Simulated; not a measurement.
# Ca12Sn4O3, LDA: a self-consistent calculation at fixed positions

Program: an electronic-structure code (development build), plane waves with its own PAW datasets. The cell is a crystal's, with a point defect. It was generated, and needn't be a real material.

## Input

Lengths are in Å, energies in eV and positions fractional. Keys for the starting density, mixing and convergence are left out.

```yaml
crystal:
  lattice:
    - [9.627743, 4.838867, 0.004663]
    - [0.032988, 9.611758, 0.005278]
    - [0.001012, 0.002639, 4.807269]
  atoms:
    - { symbol: Ca, position: [0.991695, 0.239264, 0.488145] }
    - { symbol: Ca, position: [0.018454, 0.741357, 0.489403] }
    - { symbol: Ca, position: [0.50573, 0.019533, 0.515017] }
    - { symbol: Ca, position: [0.489049, 0.503974, 0.506534] }
    - { symbol: Ca, position: [0.25623, 0.398402, 0.516905] }
    - { symbol: Ca, position: [0.230713, 0.860554, 0.540763] }
    - { symbol: Ca, position: [0.752065, 0.141261, 0.491351] }
    - { symbol: Ca, position: [0.750316, 0.626291, 0.468181] }
    - { symbol: Ca, position: [0.245686, 0.131521, 0.962072] }
    - { symbol: Ca, position: [0.248293, 0.621282, 0.970239] }
    - { symbol: Ca, position: [0.740189, 0.362325, 0.99092] }
    - { symbol: Ca, position: [0.744103, 0.889505, 0.01195] }
    - { symbol: Sn, position: [0.000874, 0.995295, 0.971775] }
    - { symbol: Sn, position: [0.994661, 0.494707, 0.0253] }
    - { symbol: Sn, position: [0.499027, 0.250713, 0.001312] }
    - { symbol: Sn, position: [0.496664, 0.767536, 0.012293] }
    - { symbol: O, position: [0.252364, 0.114895, 0.53474] }
    - { symbol: O, position: [0.260432, 0.599929, 0.528916] }
    - { symbol: O, position: [0.738176, 0.373499, 0.479054] }
kpoints:
  mp_grid: { grid: [2, 2, 4], shift: [0.0, 0.0, 0.0] }
magnetization:
  spin_polarized: false
scf:
  occupations: { method: fermi_dirac }
  lower_state_search: "off"
hamiltonian:
  pseudopotentials: { kind: paw }
  xc: lda
basis:
  ecutwfc: 420
```

## Result

- Free energy: -46473.6910 eV per cell, -2445.9837 eV per atom (its zero depends on the PAW datasets)
- Energy extrapolated to zero smearing: -46473.6421 eV per cell
- Valence electrons: 194
- k-points at the start of the run: 12
- Spin: not polarised

Electrons near each atom are the smooth valence density's integral over a sphere (radii in Å: Ca 1.40, Sn 1.40, O 0.95). The spheres may overlap, only waves up to 11 Å⁻¹ are summed, and the values aren't ionic charges.

| Atom | Electrons |
|---|---|
| Ca 1 | 8.52 |
| Ca 2 | 8.56 |
| Ca 3 | 8.51 |
| Ca 4 | 8.63 |
| Ca 5 | 8.84 |
| Ca 6 | 8.57 |
| Ca 7 | 8.65 |
| Ca 8 | 8.49 |
| Ca 9 | 8.69 |
| Ca 10 | 8.69 |
| Ca 11 | 8.56 |
| Ca 12 | 8.50 |
| Sn 13 | 12.42 |
| Sn 14 | 12.35 |
| Sn 15 | 12.42 |
| Sn 16 | 12.32 |
| O 17 | 5.59 |
| O 18 | 5.77 |
| O 19 | 5.64 |

Long-wave Fourier components of the smooth valence density, as its integral over the cell times exp(-iG·r), in electrons:

| h k l | d, Å | Re | Im |
|---|---|---|---|
| 1 0 0 | 9.611 | -0.66 | -6.67 |
| 1 1 0 | 8.620 | 8.78 | 1.25 |
| 0 1 0 | 8.573 | -4.38 | -6.09 |
| 2 1 0 | 5.348 | 9.40 | 0.08 |
| 1 -1 0 | 5.314 | -6.81 | -2.84 |
| 0 0 1 | 4.807 | -1.83 | 4.60 |
| 1 2 0 | 4.806 | -2.17 | -5.01 |
| 2 0 0 | 4.806 | -1.90 | -2.23 |
| 2 2 0 | 4.310 | 2.38 | 7.77 |
| 1 0 1 | 4.300 | 9.93 | 5.13 |
| 1 0 -1 | 4.299 | -11.0 | 6.44 |
| 0 2 0 | 4.287 | 1.50 | -5.43 |
| 1 1 1 | 4.201 | -8.61 | 5.54 |
| 1 1 -1 | 4.197 | -6.71 | -3.68 |

This state isn't known to be the ground state.
